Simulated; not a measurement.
# F5KVCs2, PBE: a self-consistent calculation at fixed positions

Program: an electronic-structure code (development build), plane waves with its own PAW datasets. The cell is a crystal's, with a point defect. It was generated, and needn't be a real material.

## Input

Lengths are in Å, energies in eV and positions fractional. Keys for the starting density, mixing and convergence are left out.

```yaml
crystal:
  lattice:
    - [-0.073678, 4.541642, 4.734238]
    - [4.49382, -0.017372, 4.677931]
    - [4.484708, 4.476222, -0.008259]
  atoms:
    - { symbol: F, position: [0.196683, 0.794695, 0.213406] }
    - { symbol: F, position: [0.253378, 0.762006, 0.742525] }
    - { symbol: F, position: [0.781739, 0.197549, 0.808587] }
    - { symbol: F, position: [0.229403, 0.203194, 0.769576] }
    - { symbol: F, position: [0.803327, 0.766753, 0.214368] }
    - { symbol: K, position: [0.51283, 0.505523, 0.469976] }
    - { symbol: V, position: [0.01949, 0.963717, 0.00653], spin: 2.0 }
    - { symbol: Cs, position: [0.216564, 0.255793, 0.26248] }
    - { symbol: Cs, position: [0.7645, 0.704655, 0.770966] }
kpoints:
  mp_grid: { grid: [4, 4, 4], shift: [0.0, 0.0, 0.5] }
magnetization:
  spin_polarized: true
scf:
  occupations: { method: fermi_dirac }
hamiltonian:
  pseudopotentials: { kind: paw }
  xc: pbe
basis:
  ecutwfc: 420
```

## Result

- Free energy: -19842.4993 eV per cell, -2204.7221 eV per atom (its zero depends on the PAW datasets)
- Energy extrapolated to zero smearing: -19842.4272 eV per cell
- Valence electrons: 75
- k-points at the start of the run: 32
- Spin: collinear
- Total spin moment of the cell: about 3.0 μB

Electrons near each atom are the smooth valence density's integral over a sphere (radii in Å: F 0.96, K 1.40, V 1.40, Cs 1.40). The spheres may overlap, only waves up to 11 Å⁻¹ are summed, and the values aren't ionic charges. The spin moments are the program's own, from other spheres that don't overlap.

| Atom | Electrons | Spin moment, μB |
|---|---|---|
| F 1 | 6.79 | 0.01 |
| F 2 | 6.69 | 0.03 |
| F 3 | 6.70 | 0.02 |
| F 4 | 6.68 | 0.01 |
| F 5 | 6.72 | 0.02 |
| K 6 | 7.88 | 0.01 |
| V 7 | 12.91 | 1.62 |
| Cs 8 | 6.69 | 0.01 |
| Cs 9 | 6.69 | 0.02 |

Long-wave Fourier components of the smooth valence density, as its integral over the cell times exp(-iG·r), in electrons:

| h k l | d, Å | Re | Im |
|---|---|---|---|
| 1 0 0 | 5.367 | 11.9 | -7.30 |
| 0 1 0 | 5.281 | 8.63 | 9.26 |
| 0 0 1 | 5.264 | 10.0 | 4.73 |
| 1 1 1 | 5.251 | 10.6 | 7.01 |
| 1 1 0 | 4.710 | 13.8 | -1.04 |
| 0 1 1 | 4.525 | 25.2 | 4.08 |
| 1 0 1 | 4.517 | 14.8 | -0.95 |
| 1 0 -1 | 3.286 | 16.1 | 2.68 |
| 2 1 1 | 3.277 | 6.81 | -0.27 |
| 0 1 -1 | 3.243 | 5.95 | 0.58 |
| 1 2 1 | 3.241 | 15.9 | 3.88 |
| 1 -1 0 | 3.226 | 15.9 | -6.55 |
| 1 1 2 | 3.168 | 16.3 | 2.85 |
| 2 1 0 | 2.843 | -2.24 | -3.52 |

This state isn't known to be the ground state.
